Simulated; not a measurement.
# LiSc12, r2SCAN: a self-consistent calculation at fixed positions

Program: an electronic-structure code (development build), plane waves with its own PAW datasets. The cell is a known structure type with other elements put in, at an estimated volume. It was generated, and needn't be a real material.

## Input

Lengths are in Å, energies in eV and positions fractional. Keys for the starting density, mixing and convergence are left out.

```yaml
crystal:
  lattice:
    - [0.0, 0.0, 5.322147]
    - [4.799058, -4.799058, 2.661073]
    - [4.799058, 4.799058, -2.661073]
  atoms:
    - { symbol: Li, position: [0.0, 0.0, 0.0] }
    - { symbol: Sc, position: [0.0, 0.36, 0.36] }
    - { symbol: Sc, position: [0.36, 0.64, 0.36] }
    - { symbol: Sc, position: [0.0, 0.64, 0.64] }
    - { symbol: Sc, position: [0.64, 0.36, 0.64] }
    - { symbol: Sc, position: [0.5, 0.78, 0.78] }
    - { symbol: Sc, position: [0.28, 0.22, 0.78] }
    - { symbol: Sc, position: [0.5, 0.22, 0.22] }
    - { symbol: Sc, position: [0.72, 0.78, 0.22] }
    - { symbol: Sc, position: [0.5, 0.0, 0.5] }
    - { symbol: Sc, position: [0.5, 0.5, 0.0] }
    - { symbol: Sc, position: [0.0, 0.0, 0.5] }
    - { symbol: Sc, position: [0.0, 0.5, 0.0] }
kpoints:
  mp_grid: { grid: [4, 3, 3], shift: [0.0, 0.5, 0.5] }
magnetization:
  spin_polarized: false
scf:
  occupations: { method: fermi_dirac, width: 0.0239 }
  lower_state_search: "off"
hamiltonian:
  pseudopotentials: { kind: paw }
  xc: r2scan
basis:
  ecutwfc: 500
```

## Result

- Free energy: -25880.3512 eV per cell, -1990.7962 eV per atom (its zero depends on the PAW datasets)
- Energy extrapolated to zero smearing: -25880.3349 eV per cell
- Valence electrons: 135
- k-points at the start of the run: 14
- Spin: not polarised

Electrons near each atom are the smooth valence density's integral over a sphere (radii in Å: Li 1.40, Sc 1.40). The spheres may overlap, only waves up to 11 Å⁻¹ are summed, and the values aren't ionic charges.

| Atom | Electrons |
|---|---|
| Li 1 | 2.61 |
| Sc 2 | 9.81 |
| Sc 3 | 9.81 |
| Sc 4 | 9.81 |
| Sc 5 | 9.81 |
| Sc 6 | 9.88 |
| Sc 7 | 9.89 |
| Sc 8 | 9.88 |
| Sc 9 | 9.89 |
| Sc 10 | 10.07 |
| Sc 11 | 10.07 |
| Sc 12 | 10.07 |
| Sc 13 | 10.07 |

Long-wave Fourier components of the smooth valence density, as its integral over the cell times exp(-iG·r), in electrons:

| h k l | d, Å | Re | Im |
|---|---|---|---|
| 0 0 1 | 6.787 | -14.8 | 0.00 |
| 0 1 0 | 6.787 | -14.8 | 0.00 |
| 0 1 1 | 4.799 | -16.8 | 0.00 |
| 0 1 -1 | 4.799 | -16.8 | 0.00 |
| 1 0 0 | 4.654 | -11.5 | 0.00 |
| 1 0 -1 | 4.654 | -11.5 | 0.00 |
| 1 1 0 | 4.654 | -11.5 | 0.00 |
| 1 1 -1 | 4.654 | -11.5 | 0.00 |
| 0 0 2 | 3.393 | -0.89 | 0.00 |
| 0 2 0 | 3.393 | -0.89 | 0.00 |
| 1 0 1 | 3.341 | 1.12 | 0.00 |
| 1 -1 0 | 3.341 | 1.12 | 0.00 |
| 1 0 -2 | 3.341 | 1.12 | 0.00 |
| 1 1 1 | 3.341 | 1.12 | 0.00 |

This state isn't known to be the ground state.
